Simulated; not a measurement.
# Se4Mo2, r2SCAN: a self-consistent calculation at fixed positions

Program: an electronic-structure code (development build), plane waves with its own PAW datasets. The cell is strained, with displaced atoms. It was generated, and needn't be a real material. It carries a charge of -1 e.

## Input

Lengths are in Å, energies in eV and positions fractional. Keys for the starting density, mixing and convergence are left out.

```yaml
crystal:
  lattice:
    - [1.696126, 2.811657, 0.003244]
    - [-1.719221, 2.824991, 0.01815]
    - [-0.058479, 0.048461, 13.367555]
  atoms:
    - { symbol: Se, position: [0.338066, 0.314791, 0.625422] }
    - { symbol: Se, position: [0.670339, 0.674048, 0.124505] }
    - { symbol: Se, position: [0.318258, 0.333891, 0.872736] }
    - { symbol: Se, position: [0.675988, 0.66368, 0.374129] }
    - { symbol: Mo, position: [0.33059, 0.330835, 0.247127] }
    - { symbol: Mo, position: [0.670737, 0.660739, 0.751875] }
kpoints:
  mp_grid: { grid: [6, 6, 2], shift: [0.0, 0.5, 0.0] }
magnetization:
  spin_polarized: false
scf:
  occupations: { method: gaussian, width: 0.0184 }
  lower_state_search: "off"
hamiltonian:
  pseudopotentials: { kind: paw }
  xc: r2scan
total_charge: -1
basis:
  ecutwfc: 500
```

## Result

- Free energy: -31839.5212 eV per cell, -5306.5869 eV per atom (its zero depends on the PAW datasets)
- Energy extrapolated to zero smearing: -31839.5208 eV per cell
- Valence electrons: 93
- k-points at the start of the run: 36
- Spin: not polarised

Electrons near each atom are the smooth valence density's integral over a sphere (radii in Å: Se 1.40, Mo 1.40). The spheres may overlap, only waves up to 11 Å⁻¹ are summed, and the values aren't ionic charges.

| Atom | Electrons |
|---|---|
| Se 1 | 15.24 |
| Se 2 | 15.29 |
| Se 3 | 15.32 |
| Se 4 | 15.23 |
| Mo 5 | 12.89 |
| Mo 6 | 12.92 |

Long-wave Fourier components of the smooth valence density, as the integral over the cell of the density times exp(-iG·r), in electrons:

| h k l | d, Å | Re | Im |
|---|---|---|---|
| 0 0 1 | 13.367 | 0.36 | 0.16 |
| 0 0 2 | 6.683 | -25.0 | -0.16 |
| 0 0 3 | 4.456 | -1.02 | -0.43 |
| 0 0 4 | 3.342 | -29.3 | -0.72 |
| 0 1 0 | 2.931 | -27.9 | -0.61 |
| 1 0 0 | 2.911 | -27.2 | 0.15 |
| 0 1 1 | 2.870 | 13.4 | 0.91 |
| 0 1 -1 | 2.856 | -14.3 | 0.55 |
| 1 0 -1 | 2.846 | -13.2 | -0.37 |
| 1 0 1 | 2.842 | 14.1 | -0.56 |
| 1 1 0 | 2.818 | -30.8 | -0.57 |
| 1 1 1 | 2.762 | -12.4 | -0.20 |
| 1 1 -1 | 2.753 | 11.8 | 0.23 |
| 0 1 2 | 2.696 | 6.53 | -1.19 |

This state isn't known to be the ground state.
